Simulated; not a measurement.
# Sb4As2S4, PBE: a self-consistent calculation at fixed positions

Program: an electronic-structure code (development build), plane waves with its own PAW datasets. The cell is strained, with displaced atoms. It was generated, and needn't be a real material.

## Input

Lengths are in Å, energies in eV and positions fractional. Keys for the starting density, mixing and convergence are left out.

```yaml
crystal:
  lattice:
    - [-0.192031, 4.022278, 0.051419]
    - [5.577044, -2.271853, -0.029998]
    - [-0.135093, 1.866706, -11.508329]
  atoms:
    - { symbol: Sb, position: [0.030096, 0.830933, 0.809458] }
    - { symbol: Sb, position: [0.002673, 0.223129, 0.173058] }
    - { symbol: Sb, position: [0.731612, 0.195157, 0.602456] }
    - { symbol: Sb, position: [0.232187, 0.765463, 0.410854] }
    - { symbol: As, position: [0.407015, 0.768426, 0.952065] }
    - { symbol: As, position: [0.605623, 0.195186, 0.006607] }
    - { symbol: S, position: [0.229114, 0.164674, 0.741542] }
    - { symbol: S, position: [0.803776, 0.799481, 0.246485] }
    - { symbol: S, position: [0.572811, 0.752335, 0.58874] }
    - { symbol: S, position: [0.49429, 0.23885, 0.392472] }
kpoints:
  mp_grid: { grid: [5, 4, 2], shift: [0.5, 0.5, 0.0] }
magnetization:
  spin_polarized: false
scf:
  occupations: { method: methfessel_paxton, width: 0.0198 }
  lower_state_search: "off"
hamiltonian:
  pseudopotentials: { kind: paw }
  xc: pbe
basis:
  ecutwfc: 420
```

## Result

- Free energy: -39256.2547 eV per cell, -3925.6255 eV per atom (its zero depends on the PAW datasets)
- Energy extrapolated to zero smearing: -39256.2547 eV per cell
- Valence electrons: 114
- k-points at the start of the run: 20
- Spin: not polarised

Electrons near each atom are the smooth valence density's integral over a sphere (radii in Å: Sb 1.40, As 1.40, S 1.32). The spheres may overlap, only waves up to 11 Å⁻¹ are summed, and the values aren't ionic charges.

| Atom | Electrons |
|---|---|
| Sb 1 | 13.62 |
| Sb 2 | 12.98 |
| Sb 3 | 13.06 |
| Sb 4 | 12.86 |
| As 5 | 14.05 |
| As 6 | 13.98 |
| S 7 | 5.89 |
| S 8 | 5.24 |
| S 9 | 5.28 |
| S 10 | 5.17 |

Long-wave Fourier components of the smooth valence density, as its integral over the cell times exp(-iG·r), in electrons:

| h k l | d, Å | Re | Im |
|---|---|---|---|
| 0 0 1 | 11.531 | 7.28 | 4.75 |
| 0 0 2 | 5.766 | 10.2 | 3.50 |
| 0 1 0 | 5.462 | 23.5 | 0.44 |
| 0 1 -1 | 4.945 | 12.7 | -8.99 |
| 0 1 1 | 4.928 | -4.42 | 3.69 |
| 0 1 -2 | 3.974 | 33.5 | -0.07 |
| 0 1 2 | 3.957 | -35.9 | -0.22 |
| 1 -1 0 | 3.845 | -23.9 | 1.29 |
| 0 0 3 | 3.844 | 5.76 | 4.01 |
| 1 -1 1 | 3.816 | 11.1 | 2.87 |
| 1 0 0 | 3.621 | -2.83 | -0.15 |
| 1 0 1 | 3.593 | -6.21 | -3.71 |
| 1 -1 -1 | 3.499 | -9.33 | 3.83 |
| 1 -1 2 | 3.435 | -12.0 | 0.32 |

This state isn't known to be the ground state.
